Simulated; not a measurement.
# Cu2Cl8Na4, a composed functional: a self-consistent calculation at fixed positions

Program: an electronic-structure code (development build), plane waves with its own PAW datasets. The cell is a known structure type with other elements put in, then strained and with its atoms displaced. It was generated, and needn't be a real material.

## Input

Lengths are in Å, energies in eV and positions fractional. Keys for the starting density, mixing and convergence are left out.

```yaml
crystal:
  lattice:
    - [3.911045, 0.009885, -0.020538]
    - [0.028351, 11.133287, -0.006342]
    - [-0.327121, -0.004533, 6.703717]
  atoms:
    - { symbol: Cu, position: [0.053899, 0.006222, 0.9834], spin: 1.0 }
    - { symbol: Cu, position: [0.023554, 0.505015, 0.510755], spin: -1.0 }
    - { symbol: Cl, position: [0.504001, 0.44489, 0.251953] }
    - { symbol: Cl, position: [0.379295, 0.953334, 0.188353] }
    - { symbol: Cl, position: [0.450772, 0.549238, 0.746264] }
    - { symbol: Cl, position: [0.577032, 0.047773, 0.758543] }
    - { symbol: Na, position: [0.539091, 0.181495, 0.441659] }
    - { symbol: Na, position: [0.458574, 0.677285, 0.071934] }
    - { symbol: Na, position: [0.468949, 0.814319, 0.591333] }
    - { symbol: Na, position: [0.556086, 0.301548, 0.912097] }
    - { symbol: Cl, position: [0.012853, 0.190495, 0.139125] }
    - { symbol: Cl, position: [0.042743, 0.683425, 0.349566] }
    - { symbol: Cl, position: [0.955423, 0.81478, 0.879376] }
    - { symbol: Cl, position: [0.957269, 0.329286, 0.655347] }
kpoints:
  mp_grid: { grid: [5, 2, 3], shift: [0.5, 0.5, 0.0] }
magnetization:
  spin_polarized: true
scf:
  occupations: { method: fermi_dirac, width: 0.0764 }
hamiltonian:
  pseudopotentials: { kind: paw }
  xc:
    exchange: { pbe: { weight: 1.0, kappa: 0.519, mu: 0.1905 } }
    correlation: pbe
basis:
  ecutwfc: 420
```

## Result

- Free energy: -27719.9254 eV per cell, -1979.9947 eV per atom (its zero depends on the PAW datasets)
- Energy extrapolated to zero smearing: -27719.9092 eV per cell
- Valence electrons: 130
- k-points at the start of the run: 15
- Spin: collinear
- Total spin moment of the cell: about -0.1 μB

Electrons near each atom are the smooth valence density's integral over a sphere (radii in Å: Cu 1.40, Cl 1.28, Na 1.40). The spheres may overlap, only waves up to 11 Å⁻¹ are summed, and the values aren't ionic charges. The spin moments are the program's own, from other spheres that don't overlap.

| Atom | Electrons | Spin moment, μB |
|---|---|---|
| Cu 1 | 19.06 | 0.44 |
| Cu 2 | 18.47 | -0.49 |
| Cl 3 | 6.16 | -0.09 |
| Cl 4 | 6.50 | 0.07 |
| Cl 5 | 6.22 | -0.09 |
| Cl 6 | 6.24 | 0.05 |
| Na 7 | 8.28 | 0.00 |
| Na 8 | 8.34 | 0.00 |
| Na 9 | 8.25 | 0.00 |
| Na 10 | 8.39 | 0.00 |
| Cl 11 | 6.24 | 0.09 |
| Cl 12 | 6.25 | -0.07 |
| Cl 13 | 6.26 | 0.09 |
| Cl 14 | 6.30 | -0.07 |

Long-wave Fourier components of the smooth valence density, as its integral over the cell times exp(-iG·r), in electrons:

| h k l | d, Å | Re | Im |
|---|---|---|---|
| 0 1 0 | 11.133 | -0.32 | -0.62 |
| 0 0 1 | 6.702 | 3.63 | 5.29 |
| 0 1 -1 | 5.745 | 31.3 | -1.17 |
| 0 1 1 | 5.739 | 32.9 | 1.32 |
| 0 2 0 | 5.567 | 16.1 | -3.09 |
| 0 2 -1 | 4.284 | 9.76 | -1.68 |
| 0 2 1 | 4.280 | -9.88 | 2.24 |
| 1 0 0 | 3.905 | 4.08 | -8.10 |
| 0 3 0 | 3.711 | 0.52 | 0.73 |
| 1 1 0 | 3.691 | 9.16 | -1.80 |
| 1 -1 0 | 3.679 | -9.67 | -2.51 |
| 1 0 -1 | 3.456 | 5.60 | -2.81 |
| 0 0 2 | 3.351 | 26.7 | -2.28 |
| 1 1 -1 | 3.306 | 42.3 | -8.64 |

This state isn't known to be the ground state.
